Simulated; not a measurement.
# RuZr, PBE: a self-consistent calculation at fixed positions

Program: an electronic-structure code (development build), plane waves with its own PAW datasets. The cell is a known structure type with other elements put in, then strained and with its atoms displaced. It was generated, and needn't be a real material.

## Input

Lengths are in Å, energies in eV and positions fractional. Keys for the starting density, mixing and convergence are left out.

```yaml
crystal:
  lattice:
    - [3.377237, -0.0112, -0.01033]
    - [-0.0112, 3.2548, 0.001413]
    - [-0.01033, 0.001413, 3.120144]
  atoms:
    - { symbol: Ru, position: [0.036626, 0.017532, 0.976584] }
    - { symbol: Zr, position: [0.511201, 0.497789, 0.491889] }
kpoints:
  mp_grid: { grid: [5, 6, 6], shift: [0.5, 0.5, 0.0] }
magnetization:
  spin_polarized: false
scf:
  occupations: { method: fermi_dirac }
  lower_state_search: "off"
hamiltonian:
  pseudopotentials: { kind: paw }
  xc: pbe
basis:
  ecutwfc: 420
```

## Result

- Free energy: -10063.6903 eV per cell, -5031.8451 eV per atom (its zero depends on the PAW datasets)
- Energy extrapolated to zero smearing: -10063.6709 eV per cell
- Valence electrons: 28
- k-points at the start of the run: 90
- Spin: not polarised

Electrons near each atom are the smooth valence density's integral over a sphere (radii in Å: Ru 1.40, Zr 1.40). The spheres may overlap, only waves up to 11 Å⁻¹ are summed, and the values aren't ionic charges.

| Atom | Electrons |
|---|---|
| Ru 1 | 15.26 |
| Zr 2 | 10.23 |

Long-wave Fourier components of the smooth valence density, as its integral over the cell times exp(-iG·r), in electrons:

| h k l | d, Å | Re | Im |
|---|---|---|---|
| 1 0 0 | 3.377 | 3.71 | -1.99 |
| 0 1 0 | 3.255 | 3.83 | -1.25 |
| 0 0 1 | 3.120 | 3.72 | 1.16 |
| 1 -1 0 | 2.352 | 11.5 | -1.23 |
| 1 1 0 | 2.336 | 11.0 | -2.66 |
| 1 0 -1 | 2.299 | 10.6 | -3.12 |
| 1 0 1 | 2.284 | 11.0 | -0.67 |
| 0 1 1 | 2.253 | 10.8 | 0.51 |
| 0 1 -1 | 2.251 | 10.6 | -1.91 |
| 1 -1 -1 | 1.883 | 2.19 | -0.97 |
| 1 -1 1 | 1.873 | 2.32 | 0.23 |
| 1 1 -1 | 1.873 | 1.75 | -2.07 |
| 1 1 1 | 1.866 | 2.22 | -0.95 |
| 2 0 0 | 1.689 | 5.76 | -2.12 |

This state isn't known to be the ground state.
